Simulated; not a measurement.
# H6Rb2Be2, r2SCAN: a self-consistent calculation at fixed positions

Program: an electronic-structure code (development build), plane waves with its own PAW datasets. The cell is a known structure type with other elements put in, then strained and with its atoms displaced. It was generated, and needn't be a real material.

## Input

Lengths are in Å, energies in eV and positions fractional. Keys for the starting density, mixing and convergence are left out.

```yaml
crystal:
  lattice:
    - [4.972393, -0.000959, 0.028749]
    - [-0.001117, 5.775581, -0.062618]
    - [-2.319144, -0.078266, 7.250482]
  atoms:
    - { symbol: H, position: [0.920002, 0.250773, 0.634943] }
    - { symbol: H, position: [0.094922, 0.756458, 0.356193] }
    - { symbol: Rb, position: [0.190315, 0.734333, 0.773661] }
    - { symbol: Rb, position: [0.828242, 0.25798, 0.235399] }
    - { symbol: H, position: [0.705057, 0.472188, 0.827457] }
    - { symbol: H, position: [0.322436, 0.947008, 0.174946] }
    - { symbol: H, position: [0.303498, 0.557652, 0.176237] }
    - { symbol: H, position: [0.700834, 0.033362, 0.828215] }
    - { symbol: Be, position: [0.7509, 0.248664, 0.764955] }
    - { symbol: Be, position: [0.234711, 0.751056, 0.235449] }
kpoints:
  mp_grid: { grid: [4, 3, 3], shift: [0.0, 0.0, 0.5] }
magnetization:
  spin_polarized: false
scf:
  occupations: { method: fermi_dirac }
  lower_state_search: "off"
hamiltonian:
  pseudopotentials: { kind: paw }
  xc: r2scan
basis:
  ecutwfc: 500
```

## Result

- Free energy: -6839.6670 eV per cell, -683.9667 eV per atom (its zero depends on the PAW datasets)
- Energy extrapolated to zero smearing: -6839.6670 eV per cell
- Valence electrons: 28
- k-points at the start of the run: 19
- Spin: not polarised

Electrons near each atom are the smooth valence density's integral over a sphere (radii in Å: H 0.66, Rb 1.40, Be 1.31). The spheres may overlap, only waves up to 11 Å⁻¹ are summed, and the values aren't ionic charges.

| Atom | Electrons |
|---|---|
| H 1 | 0.68 |
| H 2 | 0.74 |
| Rb 3 | 7.44 |
| Rb 4 | 7.44 |
| H 5 | 0.70 |
| H 6 | 0.72 |
| H 7 | 0.75 |
| H 8 | 0.71 |
| Be 9 | 2.16 |
| Be 10 | 2.55 |

Long-wave Fourier components of the smooth valence density, as its integral over the cell times exp(-iG·r), in electrons:

| h k l | d, Å | Re | Im |
|---|---|---|---|
| 0 0 1 | 7.263 | 2.71 | -0.15 |
| 0 1 0 | 5.775 | -0.96 | 0.31 |
| 1 0 0 | 4.745 | 5.77 | -0.36 |
| 1 0 -1 | 4.662 | -5.96 | 0.30 |
| 0 1 -1 | 4.568 | 7.36 | 0.83 |
| 0 1 1 | 4.473 | -7.54 | 0.15 |
| 1 -1 0 | 3.678 | -13.4 | 0.93 |
| 1 1 0 | 3.654 | 12.5 | -0.44 |
| 1 1 -1 | 3.640 | 4.93 | 0.25 |
| 0 0 2 | 3.631 | -14.1 | 0.60 |
| 1 -1 -1 | 3.615 | -3.79 | -0.07 |
| 1 0 1 | 3.519 | 2.43 | -0.65 |
| 1 0 -2 | 3.419 | -3.68 | 0.09 |
| 0 1 -2 | 3.104 | 3.36 | -0.10 |

This state isn't known to be the ground state.
